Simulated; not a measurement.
# Sn4Ni3Y4, PBE: a self-consistent calculation at fixed positions

Program: an electronic-structure code (development build), plane waves with its own PAW datasets. The cell is a crystal's, with a point defect. It was generated, and needn't be a real material.

## Input

Lengths are in Å, energies in eV and positions fractional. Keys for the starting density, mixing and convergence are left out.

```yaml
crystal:
  lattice:
    - [6.989448, 0.034793, 0.014987]
    - [0.021674, 4.315718, 0.011098]
    - [0.01614, 0.019185, 7.575721]
  atoms:
    - { symbol: Sn, position: [0.320872, 0.328815, 0.430449] }
    - { symbol: Sn, position: [0.211439, 0.739541, 0.946583] }
    - { symbol: Sn, position: [0.800122, 0.290315, 0.028939] }
    - { symbol: Sn, position: [0.711784, 0.754047, 0.590521] }
    - { symbol: Ni, position: [0.304742, 0.738771, 0.572605] }
    - { symbol: Ni, position: [0.715542, 0.302439, 0.44143] }
    - { symbol: Ni, position: [0.776801, 0.709459, 0.919066] }
    - { symbol: "Y", position: [0.017755, 0.329221, 0.678207] }
    - { symbol: "Y", position: [0.529224, 0.711702, 0.185641] }
    - { symbol: "Y", position: [0.492266, 0.237769, 0.797463] }
    - { symbol: "Y", position: [0.993212, 0.75198, 0.295335] }
kpoints:
  mp_grid: { grid: [3, 4, 3], shift: [0.0, 0.0, 0.5] }
magnetization:
  spin_polarized: false
scf:
  occupations: { method: fermi_dirac }
  lower_state_search: "off"
hamiltonian:
  pseudopotentials: { kind: paw }
  xc: pbe
basis:
  ecutwfc: 420
```

## Result

- Free energy: -57011.7044 eV per cell, -5182.8822 eV per atom (its zero depends on the PAW datasets)
- Energy extrapolated to zero smearing: -57011.5744 eV per cell
- Valence electrons: 154
- k-points at the start of the run: 19
- Spin: not polarised

Electrons near each atom are the smooth valence density's integral over a sphere (radii in Å: Sn 1.40, Ni 1.38, Y 1.40). The spheres may overlap, only waves up to 11 Å⁻¹ are summed, and the values aren't ionic charges.

| Atom | Electrons |
|---|---|
| Sn 1 | 12.82 |
| Sn 2 | 12.40 |
| Sn 3 | 12.99 |
| Sn 4 | 12.71 |
| Ni 5 | 18.03 |
| Ni 6 | 17.85 |
| Ni 7 | 18.37 |
| Y 8 | 9.04 |
| Y 9 | 9.04 |
| Y 10 | 9.04 |
| Y 11 | 8.91 |

Long-wave Fourier components of the smooth valence density, as its integral over the cell times exp(-iG·r), in electrons:

| h k l | d, Å | Re | Im |
|---|---|---|---|
| 0 0 1 | 7.576 | -14.4 | 12.9 |
| 1 0 0 | 6.989 | -7.94 | 18.6 |
| 1 0 1 | 5.148 | 14.7 | 14.0 |
| 1 0 -1 | 5.126 | 8.98 | 13.8 |
| 0 1 0 | 4.316 | -22.9 | 18.1 |
| 0 0 2 | 3.788 | 35.6 | 9.42 |
| 0 1 1 | 3.758 | -4.75 | 14.0 |
| 0 1 -1 | 3.742 | 12.9 | 12.5 |
| 1 1 0 | 3.688 | 12.1 | -2.46 |
| 1 -1 0 | 3.656 | -12.5 | -6.96 |
| 2 0 0 | 3.495 | -44.1 | 9.52 |
| 1 0 2 | 3.336 | -12.1 | 11.4 |
| 1 1 1 | 3.325 | -6.20 | -14.3 |
| 1 0 -2 | 3.324 | 6.72 | 6.32 |

This state isn't known to be the ground state.
